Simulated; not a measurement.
# Hg8O4Cl4, PBE: a self-consistent calculation at fixed positions

Program: an electronic-structure code (development build), plane waves with its own PAW datasets. The cell is strained, with displaced atoms. It was generated, and needn't be a real material.

## Input

Lengths are in Å, energies in eV and positions fractional. Keys for the starting density, mixing and convergence are left out.

```yaml
crystal:
  lattice:
    - [0.136304, 5.825826, 0.054147]
    - [2.025903, -2.813103, 5.59428]
    - [7.518405, 0.12504, -5.591293]
  atoms:
    - { symbol: Hg, position: [0.528588, 0.514871, 0.491661] }
    - { symbol: Hg, position: [0.012053, 0.545744, 0.990665] }
    - { symbol: Hg, position: [0.599987, 0.033054, 0.74463] }
    - { symbol: Hg, position: [0.410915, 0.017892, 0.255332] }
    - { symbol: Hg, position: [0.229592, 0.117881, 0.889074] }
    - { symbol: Hg, position: [0.132785, 0.891987, 0.612957] }
    - { symbol: Hg, position: [0.761664, 0.904136, 0.10816] }
    - { symbol: Hg, position: [0.830764, 0.104565, 0.420233] }
    - { symbol: O, position: [0.254618, 0.184151, 0.446087] }
    - { symbol: O, position: [0.069788, 0.813634, 0.093876] }
    - { symbol: O, position: [0.729976, 0.827997, 0.543479] }
    - { symbol: O, position: [0.836571, 0.150986, 0.948838] }
    - { symbol: Cl, position: [0.473834, 0.374375, 0.134373] }
    - { symbol: Cl, position: [0.090879, 0.573817, 0.366981] }
    - { symbol: Cl, position: [0.537949, 0.623974, 0.859566] }
    - { symbol: Cl, position: [0.921661, 0.389195, 0.641345] }
kpoints:
  mp_grid: { grid: [4, 3, 2], shift: [0.5, 0.0, 0.5] }
magnetization:
  spin_polarized: false
scf:
  occupations: { method: fermi_dirac }
  lower_state_search: "off"
hamiltonian:
  pseudopotentials: { kind: paw }
  xc: pbe
basis:
  ecutwfc: 420
```

## Result

- Free energy: -117087.2196 eV per cell, -7317.9512 eV per atom (its zero depends on the PAW datasets)
- Energy extrapolated to zero smearing: -117087.2195 eV per cell
- Valence electrons: 212
- k-points at the start of the run: 12
- Spin: not polarised

Electrons near each atom are the smooth valence density's integral over a sphere (radii in Å: Hg 1.40, O 0.95, Cl 1.28). The spheres may overlap, only waves up to 11 Å⁻¹ are summed, and the values aren't ionic charges.

| Atom | Electrons |
|---|---|
| Hg 1 | 18.98 |
| Hg 2 | 19.30 |
| Hg 3 | 18.63 |
| Hg 4 | 18.63 |
| Hg 5 | 18.58 |
| Hg 6 | 18.59 |
| Hg 7 | 18.65 |
| Hg 8 | 18.69 |
| O 9 | 5.58 |
| O 10 | 5.97 |
| O 11 | 5.73 |
| O 12 | 5.51 |
| Cl 13 | 6.20 |
| Cl 14 | 6.19 |
| Cl 15 | 6.20 |
| Cl 16 | 6.31 |

Long-wave Fourier components of the smooth valence density, as its integral over the cell times exp(-iG·r), in electrons:

| h k l | d, Å | Re | Im |
|---|---|---|---|
| 0 0 1 | 8.992 | -3.73 | 2.13 |
| 0 1 0 | 5.756 | 46.8 | -1.37 |
| 0 1 -1 | 5.614 | -3.37 | 2.52 |
| 1 0 0 | 5.286 | 0.65 | 7.36 |
| 1 -1 0 | 5.107 | -1.10 | -4.68 |
| 1 -1 1 | 4.775 | -5.03 | -5.04 |
| 1 0 -1 | 4.758 | 9.23 | -8.72 |
| 0 0 2 | 4.496 | 28.4 | 0.26 |
| 1 0 1 | 4.380 | 20.3 | 0.40 |
| 0 1 1 | 4.329 | 1.95 | 4.34 |
| 1 -1 -1 | 4.169 | -15.8 | -2.40 |
| 0 1 -2 | 4.152 | -73.2 | 12.5 |
| 1 -1 2 | 3.673 | 19.3 | 6.32 |
| 1 0 -2 | 3.597 | 21.0 | 13.8 |

This state isn't known to be the ground state.
